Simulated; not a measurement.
# H4Hf8, r2SCAN: a self-consistent calculation at fixed positions

Program: an electronic-structure code (development build), plane waves with its own PAW datasets. The cell is a known structure type with other elements put in, at an estimated volume. It was generated, and needn't be a real material.

## Input

Lengths are in Å, energies in eV and positions fractional. Keys for the starting density, mixing and convergence are left out.

```yaml
crystal:
  lattice:
    - [5.173972, 0.0, 0.0]
    - [0.0, 2.87937, 0.0]
    - [0.0, 0.0, 11.588313]
  atoms:
    - { symbol: H, position: [0.5414, 0.0, 0.9851] }
    - { symbol: H, position: [0.4586, 0.5, 0.4851] }
    - { symbol: H, position: [0.9005, 0.5, 0.0] }
    - { symbol: H, position: [0.0995, 0.0, 0.5] }
    - { symbol: Hf, position: [0.2941, 0.5, 0.0965] }
    - { symbol: Hf, position: [0.7059, 0.0, 0.5965] }
    - { symbol: Hf, position: [0.3559, 0.0, 0.3449] }
    - { symbol: Hf, position: [0.6441, 0.5, 0.8449] }
    - { symbol: Hf, position: [0.8517, 0.5, 0.3893] }
    - { symbol: Hf, position: [0.1483, 0.0, 0.8893] }
    - { symbol: Hf, position: [0.8002, 0.0, 0.14] }
    - { symbol: Hf, position: [0.1998, 0.5, 0.64] }
kpoints:
  mp_grid: { grid: [4, 6, 2], shift: [0.5, 0.0, 0.5] }
magnetization:
  spin_polarized: false
scf:
  occupations: { method: fermi_dirac }
  lower_state_search: "off"
hamiltonian:
  pseudopotentials: { kind: paw }
  xc: r2scan
basis:
  ecutwfc: 500
```

## Result

- Free energy: -125926.7797 eV per cell, -10493.8983 eV per atom (its zero depends on the PAW datasets)
- Energy extrapolated to zero smearing: -125926.6251 eV per cell
- Valence electrons: 212
- k-points at the start of the run: 8
- Spin: not polarised

Electrons near each atom are the smooth valence density's integral over a sphere (radii in Å: H 0.66, Hf 1.40). The spheres may overlap, only waves up to 11 Å⁻¹ are summed, and the values aren't ionic charges.

| Atom | Electrons |
|---|---|
| H 1 | 0.67 |
| H 2 | 0.67 |
| H 3 | 0.67 |
| H 4 | 0.67 |
| Hf 5 | 24.29 |
| Hf 6 | 24.29 |
| Hf 7 | 24.16 |
| Hf 8 | 24.16 |
| Hf 9 | 24.29 |
| Hf 10 | 24.29 |
| Hf 11 | 24.16 |
| Hf 12 | 24.16 |

Long-wave Fourier components of the smooth valence density, as its integral over the cell times exp(-iG·r), in electrons:

| h k l | d, Å | Re | Im |
|---|---|---|---|
| 0 0 2 | 5.794 | 2.10 | 0.06 |
| 1 0 0 | 5.174 | 0.45 | 0.00 |
| 1 0 1 | 4.724 | 2.04 | -14.3 |
| 1 0 -1 | 4.724 | -2.04 | -14.3 |
| 1 0 2 | 3.859 | 7.07 | -1.70 |
| 1 0 -2 | 3.859 | 7.07 | 1.70 |
| 1 0 3 | 3.095 | 1.83 | -33.4 |
| 1 0 -3 | 3.095 | -1.83 | -33.4 |
| 0 0 4 | 2.897 | -112 | -20.8 |
| 0 1 1 | 2.794 | 0.72 | -12.6 |
| 0 1 -1 | 2.794 | 0.72 | 12.6 |
| 2 0 0 | 2.587 | -67.0 | 0.00 |
| 1 0 4 | 2.528 | -5.91 | 27.9 |
| 1 0 -4 | 2.528 | -5.91 | -27.9 |

This state isn't known to be the ground state.
